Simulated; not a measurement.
# In2Sb4S8Br2, PBEsol: a self-consistent calculation at fixed positions

Program: an electronic-structure code (development build), plane waves with its own PAW datasets. The cell is strained, with displaced atoms. It was generated, and needn't be a real material.

## Input

Lengths are in Å, energies in eV and positions fractional. Keys for the starting density, mixing and convergence are left out.

```yaml
crystal:
  lattice:
    - [0.020684, 3.842808, 0.029464]
    - [10.011932, -1.867442, -0.061299]
    - [-4.326179, 1.820198, -10.143144]
  atoms:
    - { symbol: In, position: [0.340967, 0.102209, 0.433429] }
    - { symbol: In, position: [0.674988, 0.898061, 0.566727] }
    - { symbol: Sb, position: [0.038694, 0.310481, 0.213687] }
    - { symbol: Sb, position: [0.977907, 0.698669, 0.7835] }
    - { symbol: Sb, position: [0.700138, 0.324775, 0.907166] }
    - { symbol: Sb, position: [0.28587, 0.683016, 0.088956] }
    - { symbol: S, position: [0.207739, 0.08371, 0.653801] }
    - { symbol: S, position: [0.784359, 0.921819, 0.344003] }
    - { symbol: S, position: [0.299086, 0.503884, 0.874975] }
    - { symbol: S, position: [0.679051, 0.486034, 0.127321] }
    - { symbol: S, position: [0.104896, 0.173475, 0.975292] }
    - { symbol: S, position: [0.912807, 0.820766, 0.019072] }
    - { symbol: S, position: [0.456259, 0.132382, 0.210793] }
    - { symbol: S, position: [0.528587, 0.862532, 0.781426] }
    - { symbol: Br, position: [0.909567, 0.330195, 0.526592] }
    - { symbol: Br, position: [0.114403, 0.669294, 0.466551] }
kpoints:
  mp_grid: { grid: [5, 2, 2], shift: [0.5, 0.5, 0.5] }
magnetization:
  spin_polarized: false
scf:
  occupations: { method: fermi_dirac }
  lower_state_search: "off"
hamiltonian:
  pseudopotentials: { kind: paw }
  xc: pbesol
basis:
  ecutwfc: 420
```

## Result

- Free energy: -49242.0855 eV per cell, -3077.6303 eV per atom (its zero depends on the PAW datasets)
- Energy extrapolated to zero smearing: -49242.0854 eV per cell
- Valence electrons: 148
- k-points at the start of the run: 10
- Spin: not polarised

Electrons near each atom are the smooth valence density's integral over a sphere (radii in Å: In 1.40, Sb 1.40, S 1.32, Br 1.40). The spheres may overlap, only waves up to 11 Å⁻¹ are summed, and the values aren't ionic charges.

| Atom | Electrons |
|---|---|
| In 1 | 11.46 |
| In 2 | 11.44 |
| Sb 3 | 12.96 |
| Sb 4 | 13.04 |
| Sb 5 | 13.03 |
| Sb 6 | 13.02 |
| S 7 | 5.30 |
| S 8 | 5.30 |
| S 9 | 5.38 |
| S 10 | 5.35 |
| S 11 | 5.26 |
| S 12 | 5.32 |
| S 13 | 5.24 |
| S 14 | 5.32 |
| Br 15 | 6.04 |
| Br 16 | 6.03 |

Long-wave Fourier components of the smooth valence density, as its integral over the cell times exp(-iG·r), in electrons:

| h k l | d, Å | Re | Im |
|---|---|---|---|
| 0 0 1 | 10.177 | 9.80 | 0.21 |
| 0 1 0 | 9.236 | 2.43 | 0.17 |
| 0 1 -1 | 8.731 | -11.9 | -0.22 |
| 0 1 1 | 5.808 | -43.9 | 0.38 |
| 0 1 -2 | 5.438 | -5.38 | 0.46 |
| 0 0 2 | 5.088 | 8.90 | 0.13 |
| 0 2 -1 | 4.998 | -13.2 | 1.95 |
| 0 2 0 | 4.618 | -24.6 | 1.78 |
| 0 2 -2 | 4.366 | 3.57 | -1.48 |
| 0 1 2 | 3.867 | 15.3 | -0.44 |
| 1 0 0 | 3.766 | 10.3 | -2.11 |
| 1 -1 1 | 3.739 | 8.02 | -1.38 |
| 0 2 1 | 3.699 | -20.3 | -0.03 |
| 0 1 -3 | 3.680 | -18.5 | 2.10 |

This state isn't known to be the ground state.
